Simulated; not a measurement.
# TmS2Na, r2SCAN: a self-consistent calculation at fixed positions

Program: an electronic-structure code (development build), plane waves with its own PAW datasets. The cell is strained, with displaced atoms. It was generated, and needn't be a real material.

## Input

Lengths are in Å, energies in eV and positions fractional. Keys for the starting density, mixing and convergence are left out.

```yaml
crystal:
  lattice:
    - [3.912844, -0.031545, -0.008311]
    - [-1.983741, 3.451816, 0.009075]
    - [-1.979512, 1.170676, 6.514998]
  atoms:
    - { symbol: Tm, position: [0.982266, 0.992398, 0.995762] }
    - { symbol: S, position: [0.230198, 0.735909, 0.770284] }
    - { symbol: S, position: [0.698631, 0.231214, 0.252604] }
    - { symbol: Na, position: [0.469097, 0.473538, 0.516905] }
kpoints:
  mp_grid: { grid: [5, 5, 3], shift: [0.0, 0.5, 0.5] }
magnetization:
  spin_polarized: false
scf:
  occupations: { method: fermi_dirac }
  lower_state_search: standard
hamiltonian:
  pseudopotentials: { kind: paw }
  xc: r2scan
basis:
  ecutwfc: 500
```

## Result

- Free energy: -16229.6426 eV per cell, -4057.4107 eV per atom (its zero depends on the PAW datasets)
- Energy extrapolated to zero smearing: -16229.4791 eV per cell
- Valence electrons: 44
- k-points at the start of the run: 38
- Spin: not polarised

Electrons near each atom are the smooth valence density's integral over a sphere (radii in Å: Tm 1.40, S 1.32, Na 1.40). The spheres may overlap, only waves up to 11 Å⁻¹ are summed, and the values aren't ionic charges.

| Atom | Electrons |
|---|---|
| Tm 1 | 20.75 |
| S 2 | 5.43 |
| S 3 | 5.34 |
| Na 4 | 8.30 |

Long-wave Fourier components of the smooth valence density, as its integral over the cell times exp(-iG·r), in electrons:

| h k l | d, Å | Re | Im |
|---|---|---|---|
| 0 0 1 | 6.509 | 13.1 | 1.35 |
| 0 1 0 | 3.382 | 9.90 | -0.33 |
| 1 -1 -1 | 3.375 | 9.95 | -0.26 |
| 1 0 0 | 3.326 | 9.04 | 0.34 |
| 0 0 2 | 3.255 | 17.1 | 0.31 |
| 0 1 1 | 3.244 | 17.1 | 1.44 |
| 1 -1 0 | 3.226 | 17.1 | 0.50 |
| 1 0 -1 | 3.193 | 17.0 | 1.65 |
| 1 -1 -2 | 2.810 | 26.0 | 2.94 |
| 0 1 -1 | 2.806 | 26.0 | 2.88 |
| 1 0 1 | 2.774 | 25.7 | 3.32 |
| 0 1 2 | 2.583 | 7.45 | 1.74 |
| 1 -1 1 | 2.568 | 7.39 | 1.73 |
| 1 0 -2 | 2.557 | 8.40 | -1.67 |

This state isn't known to be the ground state.
